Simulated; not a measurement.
# F6I2Sn4, r2SCAN: a self-consistent calculation at fixed positions

Program: an electronic-structure code (development build), plane waves with its own PAW datasets. The cell is a slab in vacuum. It was generated, and needn't be a real material.

## Input

Lengths are in Å, energies in eV and positions fractional. Keys for the starting density, mixing and convergence are left out.

```yaml
crystal:
  lattice:
    - [4.406211, 0.0, 0.0]
    - [-0.097278, -9.593435, 0.0]
    - [0.0, 0.0, 23.01236358]
  atoms:
    - { symbol: F, position: [0.171842, 0.472626, 0.37589446] }
    - { symbol: F, position: [0.735768, 0.951863, 0.43808519] }
    - { symbol: F, position: [0.153275, 0.024282, 0.38442447] }
    - { symbol: F, position: [0.678168, 0.552472, 0.43075696] }
    - { symbol: I, position: [0.650027, 0.746145, 0.564084] }
    - { symbol: I, position: [0.673642, 0.227076, 0.54078597] }
    - { symbol: F, position: [0.210184, 0.759491, 0.42458633] }
    - { symbol: F, position: [0.677651, 0.258213, 0.36936667] }
    - { symbol: Sn, position: [0.139414, 0.569119, 0.46260821] }
    - { symbol: Sn, position: [0.142184, 0.053708, 0.63063334] }
    - { symbol: Sn, position: [0.194905, 0.943647, 0.45599057] }
    - { symbol: Sn, position: [0.187564, 0.41679, 0.62833535] }
kpoints:
  mp_grid: { grid: [4, 2, 1], shift: [0.0, 0.0, 0.0] }
magnetization:
  spin_polarized: false
scf:
  occupations: { method: gaussian, width: 0.1695 }
  lower_state_search: "off"
hamiltonian:
  pseudopotentials: { kind: paw }
  xc: r2scan
efield:
  axis: 3
  dipole_correction: true
basis:
  ecutwfc: 500
```

## Result

- Free energy: -44060.9069 eV per cell, -3671.7422 eV per atom (its zero depends on the PAW datasets)
- Energy extrapolated to zero smearing: -44060.7749 eV per cell
- Valence electrons: 132
- k-points at the start of the run: 6
- Spin: not polarised

Electrons near each atom are the smooth valence density's integral over a sphere (radii in Å: F 0.96, I 1.40, Sn 1.40). The spheres may overlap, only waves up to 11 Å⁻¹ are summed, and the values aren't ionic charges.

| Atom | Electrons |
|---|---|
| F 1 | 6.54 |
| F 2 | 6.70 |
| F 3 | 6.75 |
| F 4 | 6.65 |
| I 5 | 15.01 |
| I 6 | 14.93 |
| F 7 | 6.81 |
| F 8 | 6.36 |
| Sn 9 | 12.00 |
| Sn 10 | 11.87 |
| Sn 11 | 12.64 |
| Sn 12 | 11.88 |

Long-wave Fourier components of the smooth valence density, as the integral over the cell of the density times exp(-iG·r), in electrons:

| h k l | d, Å | Re | Im |
|---|---|---|---|
| 0 0 1 | 23.012 | -111 | 0.22 |
| 0 0 2 | 11.506 | 60.7 | 3.20 |
| 0 1 0 | 9.593 | 3.37 | 1.34 |
| 0 1 1 | 8.855 | 2.92 | -4.03 |
| 0 1 -1 | 8.855 | -9.27 | -6.61 |
| 0 0 3 | 7.671 | -6.63 | -9.76 |
| 0 1 2 | 7.368 | -8.01 | 12.3 |
| 0 1 -2 | 7.368 | 13.2 | 14.7 |
| 0 1 3 | 5.991 | 11.5 | -18.2 |
| 0 1 -3 | 5.991 | -14.9 | -17.3 |
| 0 0 4 | 5.753 | -27.1 | 15.1 |
| 0 1 4 | 4.934 | -13.9 | 14.4 |
| 0 1 -4 | 4.934 | 14.9 | 9.67 |
| 0 2 0 | 4.797 | 12.1 | -1.79 |

This state isn't known to be the ground state.
